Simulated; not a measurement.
# WCdBa2O6, a composed functional: a self-consistent calculation at fixed positions

Program: an electronic-structure code (development build), plane waves with its own PAW datasets. The cell is disordered. It was generated, and needn't be a real material.

## Input

Lengths are in Å, energies in eV and positions fractional. Keys for the starting density, mixing and convergence are left out.

```yaml
crystal:
  lattice:
    - [5.470873, -0.26802, 0.39932]
    - [-1.35503, 5.403, -0.011805]
    - [0.619164, -0.262038, 5.529438]
  atoms:
    - { symbol: W, position: [0.360034, 0.969814, 0.62425] }
    - { symbol: Cd, position: [0.887262, 0.012818, 0.021593] }
    - { symbol: Ba, position: [0.340804, 0.460952, 0.291091] }
    - { symbol: Ba, position: [0.770713, 0.507624, 0.71678] }
    - { symbol: O, position: [0.972883, 0.67681, 0.268886] }
    - { symbol: O, position: [0.482788, 0.986015, 0.200365] }
    - { symbol: O, position: [0.044084, 0.178179, 0.656749] }
    - { symbol: O, position: [0.189021, 0.78223, 0.001507] }
    - { symbol: O, position: [0.967685, 0.952345, 0.43164] }
    - { symbol: O, position: [0.712208, 0.239491, 0.306719] }
kpoints:
  mp_grid: { grid: [4, 4, 4], shift: [0.5, 0.0, 0.5] }
magnetization:
  spin_polarized: false
scf:
  occupations: { method: fermi_dirac }
  lower_state_search: "off"
hamiltonian:
  pseudopotentials: { kind: paw }
  xc: { exchange: r2scan, correlation: pbe }
basis:
  ecutwfc: 500
```

## Result

- Free energy: -33987.7300 eV per cell, -3398.7730 eV per atom (its zero depends on the PAW datasets)
- Energy extrapolated to zero smearing: -33987.6258 eV per cell
- Valence electrons: 90
- k-points at the start of the run: 32
- Spin: not polarised

Electrons near each atom are the smooth valence density's integral over a sphere (radii in Å: W 1.40, Cd 1.40, Ba 1.40, O 0.95). The spheres may overlap, only waves up to 11 Å⁻¹ are summed, and the values aren't ionic charges.

| Atom | Electrons |
|---|---|
| W 1 | 12.00 |
| Cd 2 | 18.75 |
| Ba 3 | 7.42 |
| Ba 4 | 7.44 |
| O 5 | 5.54 |
| O 6 | 5.50 |
| O 7 | 5.62 |
| O 8 | 5.50 |
| O 9 | 5.49 |
| O 10 | 5.55 |

Long-wave Fourier components of the smooth valence density, as its integral over the cell times exp(-iG·r), in electrons:

| h k l | d, Å | Re | Im |
|---|---|---|---|
| 0 0 1 | 5.472 | 2.53 | -7.99 |
| 0 1 0 | 5.330 | 26.9 | 1.32 |
| 1 0 0 | 5.178 | 14.7 | 3.84 |
| 1 -1 0 | 4.382 | -0.38 | -2.15 |
| 1 0 1 | 4.131 | 13.4 | 9.10 |
| 0 1 -1 | 3.862 | 6.42 | 4.12 |
| 0 1 1 | 3.776 | 10.1 | 6.36 |
| 1 -1 1 | 3.731 | 8.86 | 12.6 |
| 1 0 -1 | 3.476 | 4.24 | 7.33 |
| 1 1 0 | 3.281 | 14.9 | 4.05 |
| 1 -1 -1 | 3.176 | 1.36 | 8.18 |
| 1 1 1 | 2.939 | 30.4 | 8.34 |
| 0 0 2 | 2.736 | 1.63 | -9.21 |
| 1 1 -1 | 2.703 | -7.64 | 14.5 |

This state isn't known to be the ground state.
